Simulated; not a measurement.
# Se4Ir4, PBE: a self-consistent calculation at fixed positions

Program: an electronic-structure code (development build), plane waves with its own PAW datasets. The cell is a known structure type with other elements put in, at an estimated volume. It was generated, and needn't be a real material.

## Input

Lengths are in Å, energies in eV and positions fractional. Keys for the starting density, mixing and convergence are left out.

```yaml
crystal:
  lattice:
    - [0.0, 3.533568, 0.0]
    - [5.842357, -1.766784, 0.0]
    - [1.837187, 0.0, -7.86374]
  atoms:
    - { symbol: Se, position: [0.329, 0.658, 0.313] }
    - { symbol: Se, position: [0.671, 0.342, 0.687] }
    - { symbol: Se, position: [0.393, 0.786, 0.725] }
    - { symbol: Se, position: [0.607, 0.214, 0.275] }
    - { symbol: Ir, position: [0.3547, 0.7094, 0.0192] }
    - { symbol: Ir, position: [0.6453, 0.2906, 0.9808] }
    - { symbol: Ir, position: [0.0335, 0.067, 0.7039] }
    - { symbol: Ir, position: [0.9665, 0.933, 0.2961] }
kpoints:
  mp_grid: { grid: [5, 3, 3], shift: [0.0, 0.0, 0.0] }
magnetization:
  spin_polarized: false
scf:
  occupations: { method: cold, width: 0.0129 }
  lower_state_search: "off"
hamiltonian:
  pseudopotentials: { kind: paw }
  xc: pbe
basis:
  ecutwfc: 420
```

## Result

- Free energy: -69613.0965 eV per cell, -8701.6371 eV per atom (its zero depends on the PAW datasets)
- Energy extrapolated to zero smearing: -69613.0964 eV per cell
- Valence electrons: 132
- k-points at the start of the run: 23
- Spin: not polarised

Electrons near each atom are the smooth valence density's integral over a sphere (radii in Å: Se 1.40, Ir 1.40). The spheres may overlap, only waves up to 11 Å⁻¹ are summed, and the values aren't ionic charges.

| Atom | Electrons |
|---|---|
| Se 1 | 15.45 |
| Se 2 | 15.45 |
| Se 3 | 15.40 |
| Se 4 | 15.40 |
| Ir 5 | 15.80 |
| Ir 6 | 15.80 |
| Ir 7 | 16.11 |
| Ir 8 | 16.11 |

Long-wave Fourier components of the smooth valence density, as its integral over the cell times exp(-iG·r), in electrons:

| h k l | d, Å | Re | Im |
|---|---|---|---|
| 0 0 1 | 7.864 | 5.86 | 0.00 |
| 0 1 0 | 5.689 | 9.97 | 0.00 |
| 0 1 1 | 5.206 | -0.50 | 0.00 |
| 0 1 -1 | 4.180 | -16.5 | 0.00 |
| 0 0 2 | 3.932 | -37.9 | 0.00 |
| 0 1 2 | 3.646 | -26.4 | 0.00 |
| 1 0 0 | 3.375 | -21.0 | 0.00 |
| 1 -1 0 | 3.375 | -21.0 | 0.00 |
| 1 0 1 | 3.180 | -13.8 | 0.00 |
| 1 -1 -1 | 3.180 | -13.8 | 0.00 |
| 1 0 -1 | 3.028 | -8.88 | 0.00 |
| 1 -1 1 | 3.028 | -8.88 | 0.00 |
| 0 1 -2 | 2.937 | -9.86 | 0.00 |
| 0 2 1 | 2.894 | -28.3 | 0.00 |

This state isn't known to be the ground state.
